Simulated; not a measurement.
# SnLuPd2, PBEsol: a self-consistent calculation at fixed positions

Program: an electronic-structure code (development build), plane waves with its own PAW datasets. The cell is strained, with displaced atoms. It was generated, and needn't be a real material.

## Input

Lengths are in Å, energies in eV and positions fractional. Keys for the starting density, mixing and convergence are left out.

```yaml
crystal:
  lattice:
    - [-0.088411, 3.269753, 3.346159]
    - [3.364077, -0.116336, 3.374084]
    - [3.32902, 3.26262, -0.081278]
  atoms:
    - { symbol: Sn, position: [0.495259, 0.516857, 0.500363] }
    - { symbol: Lu, position: [0.997104, 0.989288, 0.007713] }
    - { symbol: Pd, position: [0.260213, 0.233812, 0.250358], spin: 1, spin_axis: [-0.55448, 0.83175, -0.02739] }
    - { symbol: Pd, position: [0.744075, 0.748161, 0.745223], spin: 1, spin_axis: [-0.67354, -0.72889, -0.12274] }
kpoints:
  mp_grid: { grid: [5, 5, 5], shift: [0.5, 0.5, 0.5] }
magnetization:
  noncollinear: true
  spin_orbit: false
scf:
  occupations: { method: fermi_dirac, width: 0.054 }
hamiltonian:
  pseudopotentials: { kind: paw }
  xc: pbesol
basis:
  ecutwfc: 420
```

## Result

- Free energy: -34377.9714 eV per cell, -8594.4928 eV per atom (its zero depends on the PAW datasets)
- Energy extrapolated to zero smearing: -34377.9623 eV per cell
- Valence electrons: 75
- k-points at the start of the run: 63
- Spin: spinor wavefunctions, with every site's spin moment under 0.01 μB

Electrons near each atom are the smooth valence density's integral over a sphere (radii in Å: Sn 1.40, Lu 1.40, Pd 1.40). The spheres may overlap, only waves up to 11 Å⁻¹ are summed, and the values aren't ionic charges.

| Atom | Electrons |
|---|---|
| Sn 1 | 12.29 |
| Lu 2 | 22.94 |
| Pd 3 | 17.31 |
| Pd 4 | 17.32 |

Long-wave Fourier components of the smooth valence density, as its integral over the cell times exp(-iG·r), in electrons:

| h k l | d, Å | Re | Im |
|---|---|---|---|
| 0 1 0 | 3.963 | 11.0 | 2.45 |
| 1 0 0 | 3.918 | 8.27 | 0.08 |
| 0 0 1 | 3.906 | 9.21 | -0.94 |
| 1 1 1 | 3.782 | 10.2 | 1.50 |
| 1 1 0 | 3.399 | 1.77 | -0.22 |
| 0 1 1 | 3.389 | 1.86 | -2.43 |
| 1 0 1 | 3.321 | 1.89 | -0.32 |
| 1 0 -1 | 2.420 | 40.3 | 0.68 |
| 1 -1 0 | 2.417 | 40.1 | -1.17 |
| 0 1 -1 | 2.416 | 40.1 | 1.85 |
| 1 2 1 | 2.380 | 39.4 | 2.47 |
| 2 1 1 | 2.337 | 38.8 | 1.29 |
| 1 1 2 | 2.329 | 38.7 | 0.62 |
| 1 1 -1 | 2.066 | 7.59 | 2.14 |

This state isn't known to be the ground state.
